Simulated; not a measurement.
# NiZn, PBE: a self-consistent calculation at fixed positions

Program: an electronic-structure code (development build), plane waves with its own PAW datasets. The cell is a known structure type with other elements put in, at an estimated volume. It was generated, and needn't be a real material.

## Input

Lengths are in Å, energies in eV and positions fractional. Keys for the starting density, mixing and convergence are left out.

```yaml
crystal:
  lattice:
    - [2.945727, 0.0, 0.0]
    - [0.0, 2.945727, 0.0]
    - [0.0, 0.0, 2.945727]
  atoms:
    - { symbol: Ni, position: [0.0, 0.0, 0.0] }
    - { symbol: Zn, position: [0.5, 0.5, 0.5] }
kpoints:
  mp_grid: { grid: [6, 6, 6], shift: [0.5, 0.5, 0.5] }
magnetization:
  spin_polarized: false
scf:
  occupations: { method: fermi_dirac }
  lower_state_search: "off"
hamiltonian:
  pseudopotentials: { kind: paw }
  xc: pbe
basis:
  ecutwfc: 420
```

## Result

- Free energy: -9159.1862 eV per cell, -4579.5931 eV per atom (its zero depends on the PAW datasets)
- Energy extrapolated to zero smearing: -9159.1588 eV per cell
- Valence electrons: 30
- k-points at the start of the run: 10
- Spin: not polarised

Electrons near each atom are the smooth valence density's integral over a sphere (radii in Å: Ni 1.38, Zn 1.40). The spheres may overlap, only waves up to 11 Å⁻¹ are summed, and the values aren't ionic charges.

| Atom | Electrons |
|---|---|
| Ni 1 | 17.78 |
| Zn 2 | 11.67 |

Long-wave Fourier components of the smooth valence density, as its integral over the cell times exp(-iG·r), in electrons:

| h k l | d, Å | Re | Im |
|---|---|---|---|
| 0 0 1 | 2.946 | 5.15 | 0.00 |
| 0 1 0 | 2.946 | 5.15 | 0.00 |
| 1 0 0 | 2.946 | 5.15 | 0.00 |
| 0 1 1 | 2.083 | 17.4 | 0.00 |
| 0 1 -1 | 2.083 | 17.4 | 0.00 |
| 1 0 1 | 2.083 | 17.4 | 0.00 |
| 1 0 -1 | 2.083 | 17.4 | 0.00 |
| 1 1 0 | 2.083 | 17.4 | 0.00 |
| 1 -1 0 | 2.083 | 17.4 | 0.00 |
| 1 1 1 | 1.701 | 3.53 | 0.00 |
| 1 1 -1 | 1.701 | 3.53 | 0.00 |
| 1 -1 1 | 1.701 | 3.53 | 0.00 |
| 1 -1 -1 | 1.701 | 3.53 | 0.00 |
| 0 0 2 | 1.473 | 12.4 | 0.00 |

This state isn't known to be the ground state.
